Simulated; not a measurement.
# TiAu2, a composed functional: a self-consistent calculation at fixed positions

Program: an electronic-structure code (development build), plane waves with its own PAW datasets. The cell is a crystal's, with a point defect. It was generated, and needn't be a real material.

## Input

Lengths are in Å, energies in eV and positions fractional. Keys for the starting density, mixing and convergence are left out.

```yaml
crystal:
  lattice:
    - [0.03, 3.378523, 3.335081]
    - [3.219568, 0.029777, 3.335304]
    - [3.167757, 3.326935, 0.081588]
  atoms:
    - { symbol: Ti, position: [0.470057, 0.518268, 0.534335] }
    - { symbol: Au, position: [0.151214, 0.237041, 0.211948] }
    - { symbol: Au, position: [0.772179, 0.758461, 0.722451] }
kpoints:
  mp_grid: { grid: [3, 3, 3], shift: [0, 0, 0] }
magnetization:
  spin_polarized: false
scf:
  occupations: { method: fermi_dirac, width: 0.0409 }
hamiltonian:
  pseudopotentials: { kind: paw }
  xc:
    exchange: pbe
    correlation: pbe
    exx: { coeff: 0.472, omega: 0.223 }
basis:
  ecutwfc: 420
```

## Result

The hybrid ran on the mesh above. Its free energy and density were then corrected to a 5×5×5 mesh, by adding the change that a PBE run showed between the two meshes.

- Free energy: -28807.3585 eV per cell, -9602.4528 eV per atom (its zero depends on the PAW datasets)
- Valence electrons: 50
- k-points at the start of the run: 14
- Spin: not polarised

Electrons near each atom are the smooth valence density's integral over a sphere (radii in Å: Ti 1.40, Au 1.40). The spheres may overlap, only waves up to 11 Å⁻¹ are summed, and the values aren't ionic charges.

| Atom | Electrons |
|---|---|
| Ti 1 | 10.56 |
| Au 2 | 17.92 |
| Au 3 | 17.87 |

Long-wave Fourier components of the smooth valence density, as its integral over the cell times exp(-iG·r), in electrons:

| h k l | d, Å | Re | Im |
|---|---|---|---|
| 1 1 1 | 3.827 | -19.8 | -4.53 |
| 0 1 0 | 3.784 | -6.34 | 0.97 |
| 1 0 0 | 3.779 | 1.96 | 0.92 |
| 0 0 1 | 3.703 | -7.04 | 1.96 |
| 1 0 1 | 3.337 | -13.4 | -10.4 |
| 1 1 0 | 3.293 | -14.5 | -5.17 |
| 0 1 1 | 3.178 | -16.9 | -7.78 |
| 2 1 1 | 2.373 | 14.8 | 7.90 |
| 1 2 1 | 2.316 | 19.0 | 5.41 |
| 0 1 -1 | 2.316 | 22.9 | -2.80 |
| 1 -1 0 | 2.310 | 21.5 | 5.41 |
| 1 1 2 | 2.293 | 17.2 | 7.37 |
| 1 0 -1 | 2.258 | 21.0 | 2.68 |
| 2 1 2 | 2.015 | 2.04 | 9.65 |

This state isn't known to be the ground state.
